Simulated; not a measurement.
# La2O5TeCu2Sr, r2SCAN +U: a self-consistent calculation at fixed positions

Program: an electronic-structure code (development build), plane waves with its own PAW datasets. The cell is a stack of two films. It was generated, and needn't be a real material.

## Input

Lengths are in Å, energies in eV and positions fractional. Keys for the starting density, mixing and convergence are left out.

```yaml
crystal:
  lattice:
    - [4.064524, -0.016642, -0.054755]
    - [1.999688, 8.10858, 0.033629]
    - [-0.09629, 0.054811, 7.096069]
  atoms:
    - { symbol: La, position: [0.439725, 0.018022, 0.269418] }
    - { symbol: La, position: [0.778994, 0.379678, 0.228785] }
    - { symbol: O, position: [0.327571, 0.285413, 0.370356] }
    - { symbol: O, position: [0.907969, 0.122917, 0.123782] }
    - { symbol: Te, position: [0.103264, 0.707815, 0.249926] }
    - { symbol: O, position: [0.835081, 0.790169, 0.868982] }
    - { symbol: Cu, position: [0.572685, 0.299189, 0.629062], spin: 1.0 }
    - { symbol: Cu, position: [0.941542, 0.552927, 0.753027], spin: -1.0 }
    - { symbol: O, position: [0.447367, 0.544733, 0.741286] }
    - { symbol: O, position: [0.084157, 0.304602, 0.624807] }
    - { symbol: Sr, position: [0.250102, 0.929543, 0.685211] }
kpoints:
  mp_grid: { grid: [5, 3, 3], shift: [0.0, 0.5, 0.5] }
magnetization:
  spin_polarized: true
scf:
  occupations: { method: fermi_dirac, width: 0.096 }
hamiltonian:
  pseudopotentials: { kind: paw }
  xc: r2scan
  hubbard:
    projectors: all-electron-ortho-atomic
    sites: [{ species: Cu, l: d, u_eff: 4.51 }]
basis:
  ecutwfc: 500
```

## Result

- Free energy: -39186.0310 eV per cell, -3562.3665 eV per atom (its zero depends on the PAW datasets)
- Energy extrapolated to zero smearing: -39185.9799 eV per cell
- Valence electrons: 116
- k-points at the start of the run: 23
- Spin: collinear
- Total spin moment of the cell: about -2.0 μB

Electrons near each atom are the smooth valence density's integral over a sphere (radii in Å: La 1.40, O 0.95, Te 1.40, Cu 1.40, Sr 1.40). The spheres may overlap, only waves up to 11 Å⁻¹ are summed, and the values aren't ionic charges. The spin moments are the program's own, from other spheres that don't overlap.

| Atom | Electrons | Spin moment, μB |
|---|---|---|
| La 1 | 8.28 | 0.00 |
| La 2 | 8.26 | 0.00 |
| O 3 | 5.71 | -0.06 |
| O 4 | 5.68 | -0.01 |
| Te 5 | 14.16 | -0.15 |
| O 6 | 5.47 | -0.35 |
| Cu 7 | 18.64 | -0.14 |
| Cu 8 | 18.33 | -0.64 |
| O 9 | 5.54 | -0.30 |
| O 10 | 5.54 | -0.23 |
| Sr 11 | 7.97 | 0.00 |

Long-wave Fourier components of the smooth valence density, as its integral over the cell times exp(-iG·r), in electrons:

| h k l | d, Å | Re | Im |
|---|---|---|---|
| 0 1 0 | 8.116 | -19.6 | -8.73 |
| 0 0 1 | 7.093 | -15.5 | 12.6 |
| 0 1 1 | 5.381 | 7.19 | -2.16 |
| 0 1 -1 | 5.302 | 3.73 | 38.1 |
| 0 2 0 | 4.058 | -9.75 | 2.84 |
| 1 0 0 | 3.949 | 9.49 | 1.94 |
| 1 1 0 | 3.934 | -1.43 | 13.0 |
| 0 0 2 | 3.547 | -46.6 | -19.4 |
| 0 2 1 | 3.546 | 4.00 | -1.08 |
| 0 2 -1 | 3.500 | 15.4 | -24.2 |
| 1 0 -1 | 3.495 | 24.0 | 9.70 |
| 1 1 -1 | 3.474 | -3.89 | 3.80 |
| 1 1 1 | 3.408 | 0.83 | -12.7 |
| 1 0 1 | 3.407 | 3.94 | 6.46 |

This state isn't known to be the ground state.
